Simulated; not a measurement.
# La2H4, a composed functional: a self-consistent calculation at fixed positions

Program: an electronic-structure code (development build), plane waves with its own PAW datasets. The cell is disordered. It was generated, and needn't be a real material.

## Input

Lengths are in Å, energies in eV and positions fractional. Keys for the starting density, mixing and convergence are left out.

```yaml
crystal:
  lattice:
    - [4.585152, 0.449853, -0.124346]
    - [0.737211, 4.157707, 0.161196]
    - [-0.605442, 0.050407, 5.158583]
  atoms:
    - { symbol: La, position: [0.779554, 0.676808, 0.08556] }
    - { symbol: La, position: [0.467122, 0.269295, 0.543938] }
    - { symbol: H, position: [0.321038, 0.814433, 0.308237] }
    - { symbol: H, position: [0.062962, 0.091443, 0.156082] }
    - { symbol: H, position: [0.800637, 0.674518, 0.561027] }
    - { symbol: H, position: [0.462282, 0.289427, 0.070037] }
kpoints:
  mp_grid: { grid: [4, 5, 4], shift: [0.5, 0.5, 0.5] }
magnetization:
  spin_polarized: false
scf:
  occupations: { method: fermi_dirac }
  lower_state_search: "off"
hamiltonian:
  pseudopotentials: { kind: paw }
  xc: { exchange: r2scan, correlation: pbesol }
basis:
  ecutwfc: 500
```

## Result

- Free energy: -12616.0705 eV per cell, -2102.6784 eV per atom (its zero depends on the PAW datasets)
- Energy extrapolated to zero smearing: -12616.0306 eV per cell
- Valence electrons: 26
- k-points at the start of the run: 40
- Spin: not polarised

Electrons near each atom are the smooth valence density's integral over a sphere (radii in Å: La 1.40, H 0.66). The spheres may overlap, only waves up to 11 Å⁻¹ are summed, and the values aren't ionic charges.

| Atom | Electrons |
|---|---|
| La 1 | 8.20 |
| La 2 | 8.17 |
| H 3 | 0.64 |
| H 4 | 0.62 |
| H 5 | 0.64 |
| H 6 | 0.65 |

Long-wave Fourier components of the smooth valence density, as its integral over the cell times exp(-iG·r), in electrons:

| h k l | d, Å | Re | Im |
|---|---|---|---|
| 0 0 1 | 5.130 | -0.55 | -3.52 |
| 1 0 0 | 4.386 | -5.27 | 4.56 |
| 0 1 0 | 4.061 | -2.89 | -0.32 |
| 1 0 -1 | 3.622 | 3.76 | 6.38 |
| 1 1 0 | 3.498 | -4.92 | 2.94 |
| 0 1 1 | 3.296 | 2.26 | 6.01 |
| 1 0 1 | 3.105 | 5.41 | 2.29 |
| 0 1 -1 | 3.083 | -3.34 | 5.17 |
| 1 1 -1 | 2.981 | 0.15 | -4.78 |
| 1 1 1 | 2.807 | -3.92 | -2.90 |
| 1 -1 0 | 2.639 | 4.30 | -5.60 |
| 0 0 2 | 2.565 | 4.07 | -5.24 |
| 1 -1 -1 | 2.491 | 1.43 | 1.81 |
| 1 0 -2 | 2.381 | -4.55 | 1.04 |

This state isn't known to be the ground state.
